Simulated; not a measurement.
# PbOYb3, r2SCAN +U: a self-consistent calculation at fixed positions

Program: an electronic-structure code (development build), plane waves with its own PAW datasets. The cell is strained, with displaced atoms. It was generated, and needn't be a real material.

## Input

Lengths are in Å, energies in eV and positions fractional. Keys for the starting density, mixing and convergence are left out.

```yaml
crystal:
  lattice:
    - [4.911274, 0.018238, -0.054936]
    - [0.018238, 4.80417, -0.105632]
    - [-0.054936, -0.105632, 4.875128]
  atoms:
    - { symbol: Pb, position: [0.999485, 0.989348, 0.985444] }
    - { symbol: O, position: [0.492517, 0.500869, 0.495823] }
    - { symbol: Yb, position: [0.009744, 0.503486, 0.500951] }
    - { symbol: Yb, position: [0.500666, 0.004775, 0.501822] }
    - { symbol: Yb, position: [0.498705, 0.496147, 0.992813] }
kpoints:
  mp_grid: { grid: [4, 4, 4], shift: [0.5, 0.0, 0.5] }
magnetization:
  spin_polarized: false
scf:
  occupations: { method: fermi_dirac }
hamiltonian:
  pseudopotentials: { kind: paw }
  xc: r2scan
  hubbard:
    projectors: all-electron-ortho-atomic
    sites: [{ species: Yb, l: f, u_eff: 4.29 }]
basis:
  ecutwfc: 500
```

## Result

- Free energy: -53911.9475 eV per cell, -10782.3895 eV per atom (its zero depends on the PAW datasets)
- Energy extrapolated to zero smearing: -53911.9432 eV per cell
- Valence electrons: 92
- k-points at the start of the run: 32
- Spin: not polarised

Electrons near each atom are the smooth valence density's integral over a sphere (radii in Å: Pb 1.40, O 0.95, Yb 1.40). The spheres may overlap, only waves up to 11 Å⁻¹ are summed, and the values aren't ionic charges.

| Atom | Electrons |
|---|---|
| Pb 1 | 12.21 |
| O 2 | 5.70 |
| Yb 3 | 22.15 |
| Yb 4 | 22.17 |
| Yb 5 | 22.15 |

Eigenvalues of the Hubbard occupation matrices (for one spin):

- Yb 3 4f: 0.99 0.99 0.99 0.99 0.99 1.00 1.00
- Yb 4 4f: 0.99 0.99 0.99 0.99 0.99 1.00 1.00
- Yb 5 4f: 0.99 0.99 0.99 0.99 0.99 1.00 1.00

Long-wave Fourier components of the smooth valence density, as its integral over the cell times exp(-iG·r), in electrons:

| h k l | d, Å | Re | Im |
|---|---|---|---|
| 1 0 0 | 4.910 | -14.8 | -1.56 |
| 0 0 1 | 4.871 | -14.9 | 2.14 |
| 0 1 0 | 4.801 | -14.8 | 0.10 |
| 1 0 -1 | 3.497 | -4.23 | 1.12 |
| 0 1 -1 | 3.496 | -4.22 | 0.06 |
| 1 1 0 | 3.444 | -4.23 | 3.48 |
| 1 -1 0 | 3.421 | -4.29 | -0.33 |
| 1 0 1 | 3.420 | -4.29 | 1.14 |
| 0 1 1 | 3.347 | -4.41 | 0.44 |
| 1 1 -1 | 2.876 | 51.1 | -2.04 |
| 1 -1 1 | 2.820 | 50.4 | -0.18 |
| 1 -1 -1 | 2.779 | 49.8 | -2.08 |
| 1 1 1 | 2.752 | 49.4 | -0.10 |
| 2 0 0 | 2.455 | 53.1 | -1.24 |

This state isn't known to be the ground state.
